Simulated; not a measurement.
# LuFe2O4, r2SCAN: a self-consistent calculation at fixed positions

Program: an electronic-structure code (development build), plane waves with its own PAW datasets. The cell matches entry 9007824 of the Crystallography Open Database, at 1.005 times its volume per atom.

## Input

Lengths are in Å, energies in eV and positions fractional. Keys for the starting density, mixing and convergence are left out.

```yaml
crystal:
  lattice:
    - [3.446542, 0.0, 0.0]
    - [-1.723271, 2.984796, 0.0]
    - [0.0, -1.98986, 8.441223]
  atoms:
    - { symbol: Lu, position: [0.0, 0.0, 0.0] }
    - { symbol: Fe, position: [0.21518, 0.43036, 0.64554] }
    - { symbol: Fe, position: [0.78482, 0.56964, 0.35446] }
    - { symbol: O, position: [0.1281, 0.2562, 0.3843] }
    - { symbol: O, position: [0.8719, 0.7438, 0.6157] }
    - { symbol: O, position: [0.2926, 0.5852, 0.8778] }
    - { symbol: O, position: [0.7074, 0.4148, 0.1222] }
kpoints:
  mp_grid: { grid: [6, 6, 2], shift: [0.0, 0.5, 0.5] }
magnetization:
  spin_polarized: false
scf:
  occupations: { method: cold, width: 0.0102 }
  lower_state_search: "off"
hamiltonian:
  pseudopotentials: { kind: paw }
  xc: r2scan
basis:
  ecutwfc: 500
```

## Result

- Free energy: -25991.4905 eV per cell, -3713.0701 eV per atom (its zero depends on the PAW datasets)
- Energy extrapolated to zero smearing: -25991.4904 eV per cell
- Valence electrons: 81
- k-points at the start of the run: 21
- Spin: not polarised

Electrons near each atom are the smooth valence density's integral over a sphere (radii in Å: Lu 1.40, Fe 1.40, O 0.95). The spheres may overlap, only waves up to 11 Å⁻¹ are summed, and the values aren't ionic charges.

| Atom | Electrons |
|---|---|
| Lu 1 | 23.07 |
| Fe 2 | 15.81 |
| Fe 3 | 15.81 |
| O 4 | 5.64 |
| O 5 | 5.64 |
| O 6 | 5.77 |
| O 7 | 5.77 |

Long-wave Fourier components of the smooth valence density, as its integral over the cell times exp(-iG·r), in electrons:

| h k l | d, Å | Re | Im |
|---|---|---|---|
| 0 0 1 | 8.441 | 4.71 | 0.00 |
| 0 0 2 | 4.221 | 15.0 | 0.00 |
| 0 1 -1 | 2.964 | 25.8 | 0.00 |
| 1 0 0 | 2.964 | 25.8 | 0.00 |
| 1 -1 0 | 2.964 | 25.8 | 0.00 |
| 0 1 0 | 2.905 | -11.4 | 0.00 |
| 1 0 -1 | 2.905 | -11.4 | 0.00 |
| 1 -1 1 | 2.905 | -11.4 | 0.00 |
| 0 0 3 | 2.814 | 35.7 | 0.00 |
| 0 1 -2 | 2.700 | 25.6 | 0.00 |
| 1 0 1 | 2.700 | 25.6 | 0.00 |
| 1 -1 -1 | 2.700 | 25.6 | 0.00 |
| 0 1 1 | 2.571 | 21.0 | 0.00 |
| 1 0 -2 | 2.571 | 21.0 | 0.00 |

This state isn't known to be the ground state.
